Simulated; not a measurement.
# Mg2O6La2, RPBE: a self-consistent calculation at fixed positions

Program: an electronic-structure code (development build), plane waves with its own PAW datasets. The cell is a known structure type with other elements put in, at an estimated volume. It was generated, and needn't be a real material.

## Input

Lengths are in Å, energies in eV and positions fractional. Keys for the starting density, mixing and convergence are left out.

```yaml
crystal:
  lattice:
    - [2.789458, 1.610497, 4.506694]
    - [-2.789458, 1.610497, 4.506694]
    - [0.0, -3.220984, 4.506694]
  atoms:
    - { symbol: Mg, position: [0.0, 0.0, 0.0] }
    - { symbol: Mg, position: [0.5, 0.5, 0.5] }
    - { symbol: O, position: [0.8048, 0.6952, 0.25] }
    - { symbol: O, position: [0.25, 0.8048, 0.6952] }
    - { symbol: O, position: [0.6952, 0.25, 0.8048] }
    - { symbol: O, position: [0.1952, 0.3048, 0.75] }
    - { symbol: O, position: [0.75, 0.1952, 0.3048] }
    - { symbol: O, position: [0.3048, 0.75, 0.1952] }
    - { symbol: La, position: [0.25, 0.25, 0.25] }
    - { symbol: La, position: [0.75, 0.75, 0.75] }
kpoints:
  mp_grid: { grid: [4, 4, 4], shift: [0.5, 0.5, 0.5] }
magnetization:
  spin_polarized: false
scf:
  occupations: { method: fermi_dirac }
  lower_state_search: "off"
hamiltonian:
  pseudopotentials: { kind: paw }
  xc: rpbe
basis:
  ecutwfc: 420
```

## Result

- Free energy: -19798.2252 eV per cell, -1979.8225 eV per atom (its zero depends on the PAW datasets)
- Energy extrapolated to zero smearing: -19798.0758 eV per cell
- Valence electrons: 78
- k-points at the start of the run: 10
- Spin: not polarised

Electrons near each atom are the smooth valence density's integral over a sphere (radii in Å: Mg 1.40, O 0.95, La 1.40). The spheres may overlap, only waves up to 11 Å⁻¹ are summed, and the values aren't ionic charges.

| Atom | Electrons |
|---|---|
| Mg 1 | 10.36 |
| Mg 2 | 10.36 |
| O 3 | 5.65 |
| O 4 | 5.65 |
| O 5 | 5.65 |
| O 6 | 5.65 |
| O 7 | 5.65 |
| O 8 | 5.65 |
| La 9 | 8.14 |
| La 10 | 8.14 |

Long-wave Fourier components of the smooth valence density, as its integral over the cell times exp(-iG·r), in electrons:

| h k l | d, Å | Re | Im |
|---|---|---|---|
| 0 1 1 | 3.931 | 13.4 | 0.00 |
| 1 0 1 | 3.931 | 13.4 | 0.00 |
| 1 1 0 | 3.931 | 13.4 | 0.00 |
| 0 1 -1 | 2.789 | 11.3 | 0.00 |
| 1 0 -1 | 2.789 | 11.3 | 0.00 |
| 1 -1 0 | 2.789 | 11.3 | 0.00 |
| 1 1 2 | 2.770 | 13.2 | 0.00 |
| 1 2 1 | 2.770 | 13.2 | 0.00 |
| 2 1 1 | 2.770 | 13.2 | 0.00 |
| 0 2 1 | 2.372 | -9.83 | 0.00 |
| 2 0 1 | 2.372 | 9.83 | 0.00 |
| 0 1 2 | 2.372 | 9.83 | 0.00 |
| 1 0 2 | 2.372 | -9.83 | 0.00 |
| 1 2 0 | 2.372 | 9.83 | 0.00 |

This state isn't known to be the ground state.
